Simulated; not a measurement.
# Mg2V2Se6, PBE: a self-consistent calculation at fixed positions

Program: an electronic-structure code (development build), plane waves with its own PAW datasets. The cell is a known structure type with other elements put in, at an estimated volume. It was generated, and needn't be a real material.

## Input

Lengths are in Å, energies in eV and positions fractional. Keys for the starting density, mixing and convergence are left out.

```yaml
crystal:
  lattice:
    - [6.814445, 0.0, 0.0]
    - [3.407223, -6.516809, 0.0]
    - [0.0, 0.0, -6.875532]
  atoms:
    - { symbol: Mg, position: [0.4267, 0.1466, 0.0] }
    - { symbol: Mg, position: [0.5733, 0.8534, 0.5] }
    - { symbol: V, position: [0.0686, 0.8628, 0.989] }
    - { symbol: V, position: [0.9314, 0.1372, 0.489] }
    - { symbol: Se, position: [0.2333, 0.01, 0.736] }
    - { symbol: Se, position: [0.7667, 0.99, 0.236] }
    - { symbol: Se, position: [0.7567, 0.01, 0.736] }
    - { symbol: Se, position: [0.2433, 0.99, 0.236] }
    - { symbol: Se, position: [0.233, 0.534, 0.975] }
    - { symbol: Se, position: [0.767, 0.466, 0.475] }
kpoints:
  mp_grid: { grid: [3, 3, 3], shift: [0.0, 0.5, 0.5] }
magnetization:
  spin_polarized: false
scf:
  occupations: { method: fermi_dirac }
  lower_state_search: "off"
hamiltonian:
  pseudopotentials: { kind: paw }
  xc: pbe
basis:
  ecutwfc: 420
```

## Result

- Free energy: -42493.2628 eV per cell, -4249.3263 eV per atom (its zero depends on the PAW datasets)
- Energy extrapolated to zero smearing: -42493.1351 eV per cell
- Valence electrons: 142
- k-points at the start of the run: 8
- Spin: not polarised

Electrons near each atom are the smooth valence density's integral over a sphere (radii in Å: Mg 1.40, V 1.40, Se 1.40). The spheres may overlap, only waves up to 11 Å⁻¹ are summed, and the values aren't ionic charges.

| Atom | Electrons |
|---|---|
| Mg 1 | 8.99 |
| Mg 2 | 8.99 |
| V 3 | 12.37 |
| V 4 | 12.37 |
| Se 5 | 15.14 |
| Se 6 | 15.14 |
| Se 7 | 15.14 |
| Se 8 | 15.14 |
| Se 9 | 15.14 |
| Se 10 | 15.14 |

Long-wave Fourier components of the smooth valence density, as its integral over the cell times exp(-iG·r), in electrons:

| h k l | d, Å | Re | Im |
|---|---|---|---|
| 0 1 0 | 6.517 | 55.5 | 0.00 |
| 1 0 0 | 6.039 | 12.2 | 0.00 |
| 1 1 0 | 6.039 | 12.2 | 0.00 |
| 0 1 1 | 4.730 | 1.39 | 8.78 |
| 0 1 -1 | 4.730 | -1.39 | 8.78 |
| 1 0 1 | 4.537 | 4.62 | -42.1 |
| 1 0 -1 | 4.537 | -4.62 | -42.1 |
| 1 1 1 | 4.537 | -4.62 | 42.1 |
| 1 1 -1 | 4.537 | 4.62 | 42.1 |
| 1 2 0 | 3.663 | -2.10 | 0.00 |
| 1 -1 0 | 3.663 | -2.10 | 0.00 |
| 0 0 2 | 3.438 | 8.46 | 1.42 |
| 2 1 0 | 3.407 | 9.45 | 0.00 |
| 0 2 0 | 3.258 | 59.7 | 0.00 |

This state isn't known to be the ground state.
